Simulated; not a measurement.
# Sm2Cs2Se6Zn2, PBE: a self-consistent calculation at fixed positions

Program: an electronic-structure code (development build), plane waves with its own PAW datasets. The cell is strained, with displaced atoms. It was generated, and needn't be a real material.

## Input

Lengths are in Å, energies in eV and positions fractional. Keys for the starting density, mixing and convergence are left out.

```yaml
crystal:
  lattice:
    - [4.135314, -0.0018, -0.001613]
    - [2.071039, -7.748589, -0.006938]
    - [0.00427, -0.008642, -10.931548]
  atoms:
    - { symbol: Sm, position: [0.006215, 0.00541, 0.982772] }
    - { symbol: Sm, position: [0.045273, 0.958356, 0.510277] }
    - { symbol: Cs, position: [0.744295, 0.503209, 0.740158] }
    - { symbol: Cs, position: [0.300833, 0.448293, 0.241603] }
    - { symbol: Se, position: [0.357953, 0.244986, 0.947713] }
    - { symbol: Se, position: [0.610973, 0.734991, 0.428077] }
    - { symbol: Se, position: [0.590912, 0.757267, 0.069825] }
    - { symbol: Se, position: [0.39801, 0.216683, 0.570212] }
    - { symbol: Se, position: [0.046161, 0.902082, 0.76657] }
    - { symbol: Se, position: [0.917025, 0.119581, 0.251354] }
    - { symbol: Zn, position: [0.405255, 0.083892, 0.739827] }
    - { symbol: Zn, position: [0.544443, 0.912209, 0.245098] }
kpoints:
  mp_grid: { grid: [5, 3, 2], shift: [0.5, 0.0, 0.5] }
magnetization:
  spin_polarized: false
scf:
  occupations: { method: fermi_dirac }
  lower_state_search: "off"
hamiltonian:
  pseudopotentials: { kind: paw }
  xc: pbe
basis:
  ecutwfc: 420
```

## Result

- Free energy: -67288.9197 eV per cell, -5607.4100 eV per atom (its zero depends on the PAW datasets)
- Energy extrapolated to zero smearing: -67288.1150 eV per cell
- Valence electrons: 170
- k-points at the start of the run: 15
- Spin: not polarised

Electrons near each atom are the smooth valence density's integral over a sphere (radii in Å: Sm 1.40, Cs 1.40, Se 1.40, Zn 1.40). The spheres may overlap, only waves up to 11 Å⁻¹ are summed, and the values aren't ionic charges.

| Atom | Electrons |
|---|---|
| Sm 1 | 13.83 |
| Sm 2 | 13.71 |
| Cs 3 | 6.69 |
| Cs 4 | 6.71 |
| Se 5 | 15.08 |
| Se 6 | 15.12 |
| Se 7 | 15.12 |
| Se 8 | 15.26 |
| Se 9 | 15.30 |
| Se 10 | 15.06 |
| Zn 11 | 11.66 |
| Zn 12 | 11.40 |

Long-wave Fourier components of the smooth valence density, as the integral over the cell of the density times exp(-iG·r), in electrons:

| h k l | d, Å | Re | Im |
|---|---|---|---|
| 0 0 1 | 10.931 | 1.75 | 0.67 |
| 0 1 0 | 7.748 | 58.9 | -0.15 |
| 0 1 1 | 6.326 | 14.6 | 1.71 |
| 0 1 -1 | 6.316 | -12.9 | -8.32 |
| 0 0 2 | 5.466 | 2.07 | -1.18 |
| 0 1 2 | 4.470 | -6.53 | 3.11 |
| 0 1 -2 | 4.463 | 0.58 | 3.78 |
| 1 1 0 | 3.996 | -6.91 | -7.98 |
| 1 0 0 | 3.995 | -13.0 | -5.78 |
| 0 2 0 | 3.874 | -7.11 | -0.48 |
| 1 1 1 | 3.755 | -14.3 | 0.24 |
| 1 0 1 | 3.752 | 24.4 | 5.58 |
| 1 1 -1 | 3.752 | 14.8 | -0.04 |
| 1 0 -1 | 3.752 | -19.5 | -8.65 |

This state isn't known to be the ground state. Spin polarisation was switched off, and a magnetic state may lie much lower.
